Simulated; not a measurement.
# Y3Ge6Rh6, PBE: a self-consistent calculation at fixed positions

Program: an electronic-structure code (development build), plane waves with its own PAW datasets. The cell is a slab in vacuum. It was generated, and needn't be a real material.

## Input

Lengths are in Å, energies in eV and positions fractional. Keys for the starting density, mixing and convergence are left out.

```yaml
crystal:
  lattice:
    - [4.368193, 0.0, 0.0]
    - [2.388353, -5.69841, 0.0]
    - [0.0, 0.0, 24.044343]
  atoms:
    - { symbol: "Y", position: [0.972027, 0.037508, 0.018768] }
    - { symbol: "Y", position: [0.803102, 0.335528, 0.173981] }
    - { symbol: "Y", position: [0.624391, 0.631342, 0.329179] }
    - { symbol: Ge, position: [0.284847, 0.403522, 0.077985] }
    - { symbol: Ge, position: [0.11092, 0.695359, 0.231674] }
    - { symbol: Ge, position: [0.925905, 0.993977, 0.387083] }
    - { symbol: Ge, position: [0.487166, 0.984289, 0.115433] }
    - { symbol: Ge, position: [0.316416, 0.288176, 0.270658] }
    - { symbol: Ge, position: [0.147938, 0.576147, 0.425872] }
    - { symbol: Rh, position: [0.698631, 0.611329, 0.058509] }
    - { symbol: Rh, position: [0.503368, 0.912065, 0.213351] }
    - { symbol: Rh, position: [0.316629, 0.219398, 0.367843] }
    - { symbol: Rh, position: [0.102292, 0.757864, 0.135094] }
    - { symbol: Rh, position: [0.913248, 0.059697, 0.288373] }
    - { symbol: Rh, position: [0.742595, 0.359819, 0.44451] }
kpoints:
  mp_grid: { grid: [5, 3, 1], shift: [0.5, 0.5, 0.0] }
magnetization:
  spin_polarized: false
scf:
  occupations: { method: fermi_dirac }
  lower_state_search: "off"
hamiltonian:
  pseudopotentials: { kind: paw }
  xc: pbe
basis:
  ecutwfc: 420
```

## Result

- Free energy: -75740.3134 eV per cell, -5049.3542 eV per atom (its zero depends on the PAW datasets)
- Energy extrapolated to zero smearing: -75740.1388 eV per cell
- Valence electrons: 219
- k-points at the start of the run: 8
- Spin: not polarised

Electrons near each atom are the smooth valence density's integral over a sphere (radii in Å: Y 1.40, Ge 1.40, Rh 1.40). The spheres may overlap, only waves up to 11 Å⁻¹ are summed, and the values aren't ionic charges.

| Atom | Electrons |
|---|---|
| Y 1 | 8.67 |
| Y 2 | 8.76 |
| Y 3 | 8.75 |
| Ge 4 | 13.13 |
| Ge 5 | 13.34 |
| Ge 6 | 13.16 |
| Ge 7 | 13.24 |
| Ge 8 | 13.29 |
| Ge 9 | 13.02 |
| Rh 10 | 16.18 |
| Rh 11 | 16.36 |
| Rh 12 | 16.32 |
| Rh 13 | 16.37 |
| Rh 14 | 16.34 |
| Rh 15 | 16.10 |

Long-wave Fourier components of the smooth valence density, as its integral over the cell times exp(-iG·r), in electrons:

| h k l | d, Å | Re | Im |
|---|---|---|---|
| 0 0 1 | 24.044 | 9.49 | -149 |
| 0 0 2 | 12.022 | -16.6 | -2.47 |
| 0 0 3 | 8.015 | 7.21 | -47.1 |
| 0 0 4 | 6.011 | -16.6 | -2.89 |
| 0 1 0 | 5.698 | 3.47 | -2.25 |
| 0 1 1 | 5.545 | 6.53 | 13.6 |
| 0 1 -1 | 5.545 | 4.67 | 38.6 |
| 0 1 2 | 5.149 | 5.06 | -4.31 |
| 0 1 -2 | 5.149 | -60.0 | -6.19 |
| 0 0 5 | 4.809 | 5.34 | -31.7 |
| 0 1 3 | 4.644 | 4.60 | 3.66 |
| 0 1 -3 | 4.644 | 11.9 | -44.9 |
| 0 1 4 | 4.136 | -11.5 | -4.13 |
| 0 1 -4 | 4.136 | 4.40 | 1.18 |

This state isn't known to be the ground state.
